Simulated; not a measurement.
# B6Si, r2SCAN: a self-consistent calculation at fixed positions

Program: an electronic-structure code (development build), plane waves with its own PAW datasets. The cell is a known structure type with other elements put in, at an estimated volume, with no exact symmetry. It was generated, and needn't be a real material.

## Input

Lengths are in Å, energies in eV and positions fractional. Keys for the starting density, mixing and convergence are left out.

```yaml
crystal:
  lattice:
    - [4.21298471, 0.07050706, -0.0259876]
    - [0.07050706, 4.28299432, -0.06384645]
    - [-0.0259876, -0.06384645, 4.21561626]
  atoms:
    - { symbol: B, position: [0.214038, 0.459966, 0.484231] }
    - { symbol: B, position: [0.486708, 0.231993, 0.496261] }
    - { symbol: B, position: [0.784122, 0.497242, 0.500472] }
    - { symbol: B, position: [0.525043, 0.786909, 0.513875] }
    - { symbol: B, position: [0.50166, 0.513061, 0.215798] }
    - { symbol: B, position: [0.501413, 0.495746, 0.772861] }
    - { symbol: Si, position: [0.955878, 0.032197, 0.998386] }
kpoints:
  mp_grid: { grid: [4, 4, 4], shift: [0.5, 0.5, 0.0] }
magnetization:
  spin_polarized: false
scf:
  occupations: { method: fermi_dirac }
  lower_state_search: "off"
hamiltonian:
  pseudopotentials: { kind: paw }
  xc: r2scan
basis:
  ecutwfc: 500
```

## Result

- Free energy: -1573.0635 eV per cell, -224.7234 eV per atom (its zero depends on the PAW datasets)
- Energy extrapolated to zero smearing: -1573.0627 eV per cell
- Valence electrons: 22
- k-points at the start of the run: 32
- Spin: not polarised

Electrons near each atom are the smooth valence density's integral over a sphere (radii in Å: B 1.15, Si 1.40). The spheres may overlap, only waves up to 11 Å⁻¹ are summed, and the values aren't ionic charges.

| Atom | Electrons |
|---|---|
| B 1 | 3.63 |
| B 2 | 3.83 |
| B 3 | 3.68 |
| B 4 | 3.41 |
| B 5 | 3.54 |
| B 6 | 3.66 |
| Si 7 | 2.39 |

Long-wave Fourier components of the smooth valence density, as its integral over the cell times exp(-iG·r), in electrons:

| h k l | d, Å | Re | Im |
|---|---|---|---|
| 0 1 0 | 4.280 | -5.75 | -0.87 |
| 0 0 1 | 4.214 | -5.68 | -0.02 |
| 1 0 0 | 4.211 | -5.57 | 0.68 |
| 1 1 0 | 3.052 | 2.09 | -0.08 |
| 0 1 -1 | 3.048 | 2.81 | 0.18 |
| 1 0 -1 | 2.996 | 2.68 | 0.26 |
| 1 0 1 | 2.962 | 2.31 | -0.03 |
| 0 1 1 | 2.959 | 2.56 | 0.46 |
| 1 -1 0 | 2.954 | 3.07 | 0.39 |
| 1 1 -1 | 2.507 | 2.00 | -0.04 |
| 1 1 1 | 2.438 | 1.97 | 0.06 |
| 1 -1 1 | 2.433 | 0.95 | 0.21 |
| 1 -1 -1 | 2.405 | 0.69 | 0.15 |
| 0 2 0 | 2.140 | 1.47 | 0.42 |

This state isn't known to be the ground state.
